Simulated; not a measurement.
# GaTiFe2, PBE0: a self-consistent calculation at fixed positions

Program: an electronic-structure code (development build), plane waves with its own PAW datasets. The cell matches entry 1524873 of the Crystallography Open Database, at 1.012 times its volume per atom.

## Input

Lengths are in Å, energies in eV and positions fractional. Keys for the starting density, mixing and convergence are left out.

```yaml
crystal:
  lattice:
    - [0.0, 2.938506, 2.938506]
    - [2.938506, 0.0, 2.938506]
    - [2.938506, 2.938506, 0.0]
  atoms:
    - { symbol: Ga, position: [0.0, 0.0, 0.0] }
    - { symbol: Ti, position: [0.5, 0.5, 0.5], spin: 1.0 }
    - { symbol: Fe, position: [0.25, 0.25, 0.25], spin: 4.0 }
    - { symbol: Fe, position: [0.75, 0.75, 0.75], spin: 4.0 }
kpoints:
  mp_grid: { grid: [5, 5, 5], shift: [0, 0, 0] }
magnetization:
  spin_polarized: true
scf:
  occupations: { method: fermi_dirac }
hamiltonian:
  pseudopotentials: { kind: paw }
  xc: pbe0
basis:
  ecutwfc: 420
```

## Result

- Free energy: -15241.6565 eV per cell, -3810.4141 eV per atom (its zero depends on the PAW datasets)
- Energy extrapolated to zero smearing: -15241.6467 eV per cell
- Valence electrons: 57
- k-points at the start of the run: 10
- Spin: collinear
- Total spin moment of the cell: about 3.8 μB

Electrons near each atom are the smooth valence density's integral over a sphere (radii in Å: Ga 1.40, Ti 1.40, Fe 1.40). The spheres may overlap, only waves up to 11 Å⁻¹ are summed, and the values aren't ionic charges. The spin moments are the program's own, from other spheres that don't overlap.

| Atom | Electrons | Spin moment, μB |
|---|---|---|
| Ga 1 | 12.60 | -0.05 |
| Ti 2 | 11.38 | -1.14 |
| Fe 3 | 15.98 | 2.78 |
| Fe 4 | 15.98 | 2.78 |

Long-wave Fourier components of the smooth valence density, as the integral over the cell of the density times exp(-iG·r), in electrons:

| h k l | d, Å | Re | Im |
|---|---|---|---|
| 0 0 1 | 3.393 | 1.72 | 0.00 |
| 0 1 0 | 3.393 | 1.70 | 0.00 |
| 1 0 0 | 3.393 | 1.70 | 0.00 |
| 1 1 1 | 3.393 | 1.70 | 0.00 |
| 0 1 1 | 2.938 | -6.40 | 0.00 |
| 1 0 1 | 2.938 | -6.40 | 0.00 |
| 1 1 0 | 2.938 | -6.40 | 0.00 |
| 0 1 -1 | 2.078 | 29.4 | 0.00 |
| 1 0 -1 | 2.078 | 29.4 | 0.00 |
| 1 1 2 | 2.078 | 29.4 | 0.00 |
| 1 2 1 | 2.078 | 29.5 | 0.00 |
| 1 -1 0 | 2.078 | 29.5 | 0.00 |
| 2 1 1 | 2.078 | 29.5 | 0.00 |
| 0 1 2 | 1.772 | 2.23 | 0.00 |

This state isn't known to be the ground state.
